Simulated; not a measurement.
# HfSb, HSE06 with spin-orbit coupling: a self-consistent calculation at fixed positions

Program: an electronic-structure code (development build), plane waves with its own PAW datasets. The cell is a known structure type with other elements put in, then strained and with its atoms displaced. It was generated, and needn't be a real material.

## Input

Lengths are in Å, energies in eV and positions fractional. Keys for the starting density, mixing and convergence are left out.

```yaml
crystal:
  lattice:
    - [-0.027927, 3.056693, 3.03003]
    - [3.107875, -0.042682, 3.044785]
    - [3.107682, 3.071255, -0.042489]
  atoms:
    - { symbol: Hf, position: [0.071849, 0.911335, 0.055533] }
    - { symbol: Sb, position: [0.397965, 0.53189, 0.548194] }
kpoints:
  mp_grid: { grid: [3, 3, 3], shift: [0, 0, 0] }
magnetization:
  noncollinear: true
  spin_orbit: true
scf:
  occupations: { method: fermi_dirac, width: 0.1154 }
hamiltonian:
  pseudopotentials: { kind: paw_fr }
  xc: hse06
basis:
  ecutwfc: 420
```

## Result

The hybrid ran on the mesh above. Its free energy and density were then corrected to a 5×5×5 mesh, by adding the change that a PBE run showed between the two meshes.

- Free energy: -22209.7284 eV per cell, -11104.8642 eV per atom (its zero depends on the PAW datasets)
- Valence electrons: 41
- k-points at the start of the run: 14
- Spin: spinor wavefunctions, with every site's spin moment under 0.01 μB

Electrons near each atom are the smooth valence density's integral over a sphere (radii in Å: Hf 1.40, Sb 1.40). The spheres may overlap, only waves up to 11 Å⁻¹ are summed, and the values aren't ionic charges.

| Atom | Electrons |
|---|---|
| Hf 1 | 23.79 |
| Sb 2 | 13.37 |

Long-wave Fourier components of the smooth valence density, as its integral over the cell times exp(-iG·r), in electrons:

| h k l | d, Å | Re | Im |
|---|---|---|---|
| 0 1 0 | 3.588 | 6.23 | 12.3 |
| 0 0 1 | 3.588 | 8.21 | -3.49 |
| 1 0 0 | 3.565 | 9.05 | -14.5 |
| 1 1 1 | 3.522 | 8.39 | -6.00 |
| 0 1 1 | 3.122 | 25.3 | -0.72 |
| 1 0 1 | 3.085 | 20.7 | -9.62 |
| 1 1 0 | 3.058 | 25.5 | 5.67 |
| 1 -1 0 | 2.204 | 11.6 | -6.58 |
| 1 0 -1 | 2.195 | 17.2 | 3.91 |
| 0 1 -1 | 2.192 | 14.7 | 11.2 |
| 1 1 2 | 2.184 | 17.3 | -8.45 |
| 1 2 1 | 2.175 | 19.1 | 3.72 |
| 2 1 1 | 2.152 | 14.6 | -3.97 |
| 1 -1 -1 | 1.883 | 6.82 | -11.9 |

This state isn't known to be the ground state.
